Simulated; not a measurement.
# O6B2Gd2, LDA +U: a self-consistent calculation at fixed positions

Program: an electronic-structure code (development build), plane waves with its own PAW datasets. The cell is a crystal's, with a point defect. It was generated, and needn't be a real material. It carries a charge of +1 e.

## Input

Lengths are in Å, energies in eV and positions fractional. Keys for the starting density, mixing and convergence are left out.

```yaml
crystal:
  lattice:
    - [2.118364, 3.631402, 0.023634]
    - [-1.959382, 3.539614, 0.002619]
    - [0.043874, 0.031645, 8.57223]
  atoms:
    - { symbol: O, position: [0.1436, 0.151757, 0.25221], spin: 0.0 }
    - { symbol: O, position: [0.84486, 0.294991, 0.754173], spin: 0.0 }
    - { symbol: O, position: [0.70634, 0.149296, 0.246954], spin: 0.0 }
    - { symbol: B, position: [0.849409, 0.857178, 0.749774], spin: 0.0 }
    - { symbol: O, position: [0.138696, 0.702418, 0.246599], spin: 0.0 }
    - { symbol: O, position: [0.294185, 0.851858, 0.753901], spin: 0.0 }
    - { symbol: B, position: [0.329214, 0.336427, 0.250954], spin: 0.0 }
    - { symbol: O, position: [0.665742, 0.669018, 0.746151], spin: 0.0 }
    - { symbol: Gd, position: [0.993273, 3.3e-05, 0.004866], spin: 7.0 }
    - { symbol: Gd, position: [0.003709, 0.001656, 0.503785], spin: 7.0 }
kpoints:
  mp_grid: { grid: [5, 5, 2], shift: [0.0, 0.0, 0.5] }
magnetization:
  spin_polarized: true
scf:
  occupations: { method: gaussian, width: 0.0106 }
hamiltonian:
  pseudopotentials: { kind: paw }
  xc: lda
  hubbard:
    projectors: all-electron-ortho-atomic
    sites:
      - { species: Gd, l: f, u_eff: 4.09 }
      - { species: O, l: p, u_eff: 0.0 }
    v: [{ species: [Gd, O], l: [f, p], v: 0.51, r_cut: 2.77 }]
total_charge: 1
basis:
  ecutwfc: 420
```

## Result

- Free energy: -21879.8531 eV per cell, -2187.9853 eV per atom (its zero depends on the PAW datasets)
- Energy extrapolated to zero smearing: -21879.8530 eV per cell
- Valence electrons: 77
- k-points at the start of the run: 25
- Spin: collinear
- Total spin moment of the cell: about 15.5 μB

Electrons near each atom are the smooth valence density's integral over a sphere (radii in Å: O 0.95, B 1.15, Gd 1.40). The spheres may overlap, only waves up to 11 Å⁻¹ are summed, and the values aren't ionic charges. The spin moments are the program's own, from other spheres that don't overlap.

| Atom | Electrons | Spin moment, μB |
|---|---|---|
| O 1 | 5.86 | -0.01 |
| O 2 | 6.01 | 0.02 |
| O 3 | 5.84 | -0.02 |
| B 4 | 3.90 | 0.10 |
| O 5 | 5.93 | -0.03 |
| O 6 | 5.90 | 0.03 |
| B 7 | 6.13 | 0.00 |
| O 8 | 6.40 | 0.08 |
| Gd 9 | 15.75 | 6.92 |
| Gd 10 | 15.72 | 6.96 |

Long-wave Fourier components of the smooth valence density, as the integral over the cell of the density times exp(-iG·r), in electrons:

| h k l | d, Å | Re | Im |
|---|---|---|---|
| 0 0 1 | 8.572 | 0.29 | -0.33 |
| 0 0 2 | 4.286 | -8.55 | -1.43 |
| 1 0 0 | 3.612 | 28.2 | 0.57 |
| 1 1 0 | 3.583 | 30.4 | -4.97 |
| 0 1 0 | 3.476 | 27.2 | -0.20 |
| 1 0 1 | 3.343 | -8.31 | -3.19 |
| 1 1 1 | 3.314 | 14.1 | 0.61 |
| 1 0 -1 | 3.314 | 8.43 | 4.60 |
| 1 1 -1 | 3.297 | -13.4 | 1.33 |
| 0 1 -1 | 3.227 | 8.59 | 3.08 |
| 0 1 1 | 3.215 | -8.40 | -2.92 |
| 0 0 3 | 2.857 | -0.68 | 0.55 |
| 1 0 2 | 2.779 | 16.2 | -0.98 |
| 1 1 2 | 2.758 | 14.0 | 4.07 |

This state isn't known to be the ground state.
